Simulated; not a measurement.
# F2Ir2Eu2, r2SCAN: a self-consistent calculation at fixed positions

Program: an electronic-structure code (development build), plane waves with its own PAW datasets. The cell is a known structure type with other elements put in, at an estimated volume. It was generated, and needn't be a real material.

## Input

Lengths are in Å, energies in eV and positions fractional. Keys for the starting density, mixing and convergence are left out.

```yaml
crystal:
  lattice:
    - [3.80345, 0.0, 0.0]
    - [0.0, 3.80345, 0.0]
    - [0.0, 0.0, 6.917709]
  symmetry: { detect: false, time_reversal: true }
  atoms:
    - { symbol: F, position: [0.75, 0.25, 0.0] }
    - { symbol: F, position: [0.25, 0.75, 0.0] }
    - { symbol: Ir, position: [0.25, 0.25, 0.6449], spin: 1.0 }
    - { symbol: Ir, position: [0.75, 0.75, 0.3551], spin: 1.0 }
    - { symbol: Eu, position: [0.25, 0.25, 0.22864], spin: 7.0 }
    - { symbol: Eu, position: [0.75, 0.75, 0.77136], spin: 7.0 }
kpoints:
  mp_grid: { grid: [5, 5, 3], shift: [0.0, 0.0, 0.0] }
magnetization:
  spin_polarized: true
scf:
  occupations: { method: tetrahedron }
hamiltonian:
  pseudopotentials: { kind: paw }
  xc: r2scan
basis:
  ecutwfc: 500
```

## Result

- Free energy: -43078.9085 eV per cell, -7179.8181 eV per atom (its zero depends on the PAW datasets)
- Valence electrons: 82
- k-points at the start of the run: 38
- Spin: collinear
- Total spin moment of the cell: about 10.6 μB

Electrons near each atom are the smooth valence density's integral over a sphere (radii in Å: F 0.96, Ir 1.40, Eu 1.40). The spheres may overlap, only waves up to 11 Å⁻¹ are summed, and the values aren't ionic charges. The spin moments are the program's own, from other spheres that don't overlap.

| Atom | Electrons | Spin moment, μB |
|---|---|---|
| F 1 | 6.76 | -0.03 |
| F 2 | 6.76 | -0.03 |
| Ir 3 | 15.92 | -1.08 |
| Ir 4 | 15.92 | -1.08 |
| Eu 5 | 14.92 | 6.26 |
| Eu 6 | 14.92 | 6.26 |

Long-wave Fourier components of the smooth valence density, as its integral over the cell times exp(-iG·r), in electrons:

| h k l | d, Å | Re | Im |
|---|---|---|---|
| 0 0 1 | 6.918 | -1.41 | 0.00 |
| 0 0 2 | 3.459 | -14.8 | 0.00 |
| 0 1 1 | 3.333 | -3.52 | 0.00 |
| 0 1 -1 | 3.333 | 3.52 | 0.00 |
| 1 0 1 | 3.333 | -3.52 | 0.00 |
| 1 0 -1 | 3.333 | 3.52 | 0.00 |
| 1 1 0 | 2.689 | -24.8 | 0.00 |
| 1 -1 0 | 2.689 | 24.8 | 0.00 |
| 0 1 2 | 2.559 | -20.6 | 0.00 |
| 0 1 -2 | 2.559 | 20.6 | 0.00 |
| 1 0 2 | 2.559 | -20.6 | 0.00 |
| 1 0 -2 | 2.559 | 20.6 | 0.00 |
| 1 1 1 | 2.507 | 17.7 | 0.00 |
| 1 1 -1 | 2.507 | 17.7 | 0.00 |

This state isn't known to be the ground state.
